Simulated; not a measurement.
# C2Rb2Pd, PBEsol: a self-consistent calculation at fixed positions

Program: an electronic-structure code (development build), plane waves with its own PAW datasets. The cell is strained, with displaced atoms. It was generated, and needn't be a real material.

## Input

Lengths are in Å, energies in eV and positions fractional. Keys for the starting density, mixing and convergence are left out.

```yaml
crystal:
  lattice:
    - [2.630201, 4.688017, -0.047722]
    - [-2.767868, 4.767499, -0.062131]
    - [0.014223, -0.062603, 5.195721]
  atoms:
    - { symbol: C, position: [0.966241, 0.999426, 0.359847] }
    - { symbol: C, position: [0.028589, 0.950381, 0.64004] }
    - { symbol: Rb, position: [0.368625, 0.3465, 0.290943] }
    - { symbol: Rb, position: [0.641017, 0.665014, 0.714431] }
    - { symbol: Pd, position: [0.013538, 0.993541, 9.5e-05] }
kpoints:
  mp_grid: { grid: [4, 4, 4], shift: [0.5, 0.5, 0.5] }
magnetization:
  spin_polarized: false
scf:
  occupations: { method: fermi_dirac }
  lower_state_search: "off"
hamiltonian:
  pseudopotentials: { kind: paw }
  xc: pbesol
basis:
  ecutwfc: 420
```

## Result

- Free energy: -13832.1440 eV per cell, -2766.4288 eV per atom (its zero depends on the PAW datasets)
- Energy extrapolated to zero smearing: -13832.1437 eV per cell
- Valence electrons: 44
- k-points at the start of the run: 32
- Spin: not polarised

Electrons near each atom are the smooth valence density's integral over a sphere (radii in Å: C 1.06, Rb 1.40, Pd 1.40). The spheres may overlap, only waves up to 11 Å⁻¹ are summed, and the values aren't ionic charges.

| Atom | Electrons |
|---|---|
| C 1 | 3.90 |
| C 2 | 3.90 |
| Rb 3 | 7.48 |
| Rb 4 | 7.47 |
| Pd 5 | 17.79 |

Long-wave Fourier components of the smooth valence density, as its integral over the cell times exp(-iG·r), in electrons:

| h k l | d, Å | Re | Im |
|---|---|---|---|
| 0 0 1 | 5.195 | 8.00 | 0.04 |
| 0 1 0 | 4.746 | 14.7 | 1.88 |
| 1 1 0 | 4.725 | 17.9 | 0.70 |
| 1 0 0 | 4.628 | 13.2 | -0.92 |
| 1 1 -1 | 3.537 | 0.75 | -0.77 |
| 0 1 -1 | 3.532 | 19.8 | -0.06 |
| 0 1 1 | 3.476 | 2.15 | 0.24 |
| 1 0 -1 | 3.468 | 17.5 | -1.28 |
| 1 1 1 | 3.455 | 19.5 | -1.93 |
| 1 0 1 | 3.443 | 4.61 | -0.86 |
| 1 2 0 | 2.756 | 21.6 | 0.54 |
| 1 -1 0 | 2.698 | 21.1 | -1.79 |
| 2 1 0 | 2.687 | 20.5 | -1.27 |
| 0 0 2 | 2.597 | 3.49 | 0.20 |

This state isn't known to be the ground state.
